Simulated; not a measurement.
# Y2SO2, Hartree-Fock: a self-consistent calculation at fixed positions

Program: an electronic-structure code (development build), plane waves with its own PAW datasets. The cell is a known structure type with other elements put in, at an estimated volume. It was generated, and needn't be a real material.

## Input

Lengths are in Å, energies in eV and positions fractional. Keys for the starting density, mixing and convergence are left out.

```yaml
crystal:
  lattice:
    - [3.871466, 0.0, 0.0]
    - [-1.935733, 3.352791, 0.0]
    - [0.0, 0.0, 6.755177]
  atoms:
    - { symbol: "Y", position: [0.3333, 0.6667, 0.29] }
    - { symbol: "Y", position: [0.6667, 0.3333, 0.71] }
    - { symbol: S, position: [0.0, 0.0, 0.0] }
    - { symbol: O, position: [0.3333, 0.6667, 0.64] }
    - { symbol: O, position: [0.6667, 0.3333, 0.36] }
kpoints:
  mp_grid: { grid: [3, 3, 2], shift: [0, 0, 0] }
magnetization:
  spin_polarized: false
scf:
  occupations: { method: fermi_dirac, width: 0.0245 }
hamiltonian:
  pseudopotentials: { kind: paw }
  xc: hf
basis:
  ecutwfc: 420
```

## Result

The hybrid ran on the mesh above. Its free energy and density were then corrected to a 5×5×3 mesh, by adding the change that a PBE run showed between the two meshes.

- Free energy: -9629.6842 eV per cell, -1925.9368 eV per atom (its zero depends on the PAW datasets)
- Valence electrons: 40
- k-points at the start of the run: 8
- Spin: not polarised

Electrons near each atom are the smooth valence density's integral over a sphere (radii in Å: Y 1.40, S 1.32, O 0.95). The spheres may overlap, only waves up to 11 Å⁻¹ are summed, and the values aren't ionic charges.

| Atom | Electrons |
|---|---|
| Y 1 | 8.69 |
| Y 2 | 8.69 |
| S 3 | 5.50 |
| O 4 | 5.87 |
| O 5 | 5.87 |

Long-wave Fourier components of the smooth valence density, as its integral over the cell times exp(-iG·r), in electrons:

| h k l | d, Å | Re | Im |
|---|---|---|---|
| 0 0 1 | 6.755 | -6.55 | 0.00 |
| 0 0 2 | 3.378 | -8.78 | 0.00 |
| 0 1 0 | 3.353 | -7.64 | 0.00 |
| 1 0 0 | 3.353 | -7.64 | 0.00 |
| 1 -1 0 | 3.353 | -7.65 | 0.00 |
| 0 1 1 | 3.003 | 9.51 | 0.00 |
| 0 1 -1 | 3.003 | 4.71 | 0.00 |
| 1 0 1 | 3.003 | 4.71 | 0.00 |
| 1 0 -1 | 3.003 | 9.51 | 0.00 |
| 1 -1 1 | 3.003 | 9.51 | 0.00 |
| 1 -1 -1 | 3.003 | 4.72 | 0.00 |
| 0 1 2 | 2.380 | 8.90 | 0.00 |
| 0 1 -2 | 2.380 | 2.31 | 0.00 |
| 1 0 2 | 2.380 | 2.31 | 0.00 |

This state isn't known to be the ground state.
